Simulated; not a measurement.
# K2PtS2, PBE with spin-orbit coupling: a self-consistent calculation at fixed positions

Program: an electronic-structure code (development build), plane waves with its own PAW datasets. The cell is strained, with displaced atoms. It was generated, and needn't be a real material.

## Input

Lengths are in Å, energies in eV and positions fractional. Keys for the starting density, mixing and convergence are left out.

```yaml
crystal:
  lattice:
    - [-0.002885, 0.001643, 3.619266]
    - [4.719844, -3.568248, 1.804248]
    - [4.726485, 3.573218, -1.811779]
  atoms:
    - { symbol: K, position: [0.504604, 0.697457, 0.69785] }
    - { symbol: K, position: [0.489707, 0.312748, 0.310231] }
    - { symbol: Pt, position: [0.990464, 0.003417, 0.001866] }
    - { symbol: S, position: [0.725847, 0.793884, 0.21177] }
    - { symbol: S, position: [0.284599, 0.210816, 0.78008] }
kpoints:
  mp_grid: { grid: [6, 3, 3], shift: [0.0, 0.5, 0.0] }
magnetization:
  noncollinear: true
  spin_orbit: true
scf:
  occupations: { method: fermi_dirac }
hamiltonian:
  pseudopotentials: { kind: paw_fr }
  xc: pbe
basis:
  ecutwfc: 420
```

## Result

- Free energy: -17442.0320 eV per cell, -3488.4064 eV per atom (its zero depends on the PAW datasets)
- Energy extrapolated to zero smearing: -17442.0317 eV per cell
- Valence electrons: 48
- k-points at the start of the run: 28
- Spin: spinor wavefunctions, with every site's spin moment under 0.01 μB

Electrons near each atom are the smooth valence density's integral over a sphere (radii in Å: K 1.40, Pt 1.40, S 1.32). The spheres may overlap, only waves up to 11 Å⁻¹ are summed, and the values aren't ionic charges.

| Atom | Electrons |
|---|---|
| K 1 | 7.85 |
| K 2 | 7.85 |
| Pt 3 | 17.18 |
| S 4 | 5.49 |
| S 5 | 5.45 |

Long-wave Fourier components of the smooth valence density, as the integral over the cell of the density times exp(-iG·r), in electrons:

| h k l | d, Å | Re | Im |
|---|---|---|---|
| 0 0 1 | 5.700 | 12.5 | 0.00 |
| 0 1 0 | 5.695 | 12.8 | -0.20 |
| 0 1 1 | 4.723 | 13.0 | 0.20 |
| 0 1 -1 | 3.572 | 17.9 | 0.05 |
| 1 0 -1 | 3.381 | 9.85 | 1.44 |
| 1 1 0 | 3.378 | 9.01 | 0.72 |
| 1 0 0 | 3.230 | -0.16 | 0.53 |
| 1 1 -1 | 3.227 | -0.78 | 0.57 |
| 0 1 2 | 2.882 | 19.5 | -1.13 |
| 0 2 1 | 2.880 | 20.1 | -1.32 |
| 0 0 2 | 2.850 | -1.37 | -0.10 |
| 0 2 0 | 2.847 | -1.05 | 0.14 |
| 1 -1 -1 | 2.667 | 15.2 | 1.42 |
| 1 0 -2 | 2.667 | 15.2 | 1.33 |

This state isn't known to be the ground state.
